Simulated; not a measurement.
# Re2O4, r2SCAN +U: a self-consistent calculation at fixed positions

Program: an electronic-structure code (development build), plane waves with its own PAW datasets. The cell is a known structure type with other elements put in, at an estimated volume. It was generated, and needn't be a real material.

## Input

Lengths are in Å, energies in eV and positions fractional. Keys for the starting density, mixing and convergence are left out.

```yaml
crystal:
  lattice:
    - [4.72185131, 0.0, 0.0]
    - [0.0, 4.72185131, 0.0]
    - [0.0, 0.0, 3.10391688]
  symmetry: { detect: false, time_reversal: true }
  atoms:
    - { symbol: Re, position: [0.0, 0.0, 0.0], spin: 3.0 }
    - { symbol: Re, position: [0.5, 0.5, 0.5], spin: 3.0 }
    - { symbol: O, position: [0.304, 0.304, 0.0] }
    - { symbol: O, position: [0.696, 0.696, 0.0] }
    - { symbol: O, position: [0.804, 0.196, 0.5] }
    - { symbol: O, position: [0.196, 0.804, 0.5] }
kpoints:
  mp_grid: { grid: [4, 4, 6], shift: [0.0, 0.0, 0.0] }
magnetization:
  spin_polarized: true
scf:
  occupations: { method: fermi_dirac, width: 0.0115 }
hamiltonian:
  pseudopotentials: { kind: paw }
  xc: r2scan
  hubbard:
    projectors: all-electron-ortho-atomic
    sites: [{ species: Re, l: d, u_eff: 1.16 }]
basis:
  ecutwfc: 500
```

## Result

- Free energy: -24032.4730 eV per cell, -4005.4122 eV per atom (its zero depends on the PAW datasets)
- Energy extrapolated to zero smearing: -24032.4730 eV per cell
- Valence electrons: 54
- k-points at the start of the run: 52
- Spin: collinear
- Total spin moment of the cell: about 0.0 μB

Electrons near each atom are the smooth valence density's integral over a sphere (radii in Å: Re 1.40, O 0.95). The spheres may overlap, only waves up to 11 Å⁻¹ are summed, and the values aren't ionic charges. The spin moments are the program's own, from other spheres that don't overlap.

| Atom | Electrons | Spin moment, μB |
|---|---|---|
| Re 1 | 13.89 | -1.43 |
| Re 2 | 13.89 | 1.43 |
| O 3 | 5.83 | 0.07 |
| O 4 | 5.83 | 0.07 |
| O 5 | 5.83 | -0.07 |
| O 6 | 5.83 | -0.07 |

Long-wave Fourier components of the smooth valence density, as its integral over the cell times exp(-iG·r), in electrons:

| h k l | d, Å | Re | Im |
|---|---|---|---|
| 1 1 0 | 3.339 | 19.8 | 0.00 |
| 1 -1 0 | 3.339 | 19.8 | 0.00 |
| 0 1 1 | 2.594 | 8.40 | 0.00 |
| 0 1 -1 | 2.594 | 8.40 | 0.00 |
| 1 0 1 | 2.594 | 8.40 | 0.00 |
| 1 0 -1 | 2.594 | 8.40 | 0.00 |
| 0 2 0 | 2.361 | 0.74 | 0.00 |
| 2 0 0 | 2.361 | 0.74 | 0.00 |
| 1 1 1 | 2.273 | -12.7 | 0.00 |
| 1 1 -1 | 2.273 | -12.7 | 0.00 |
| 1 -1 1 | 2.273 | 12.7 | 0.00 |
| 1 -1 -1 | 2.273 | 12.7 | 0.00 |
| 1 2 0 | 2.112 | 7.74 | 0.00 |
| 1 -2 0 | 2.112 | -7.74 | 0.00 |

This state isn't known to be the ground state.
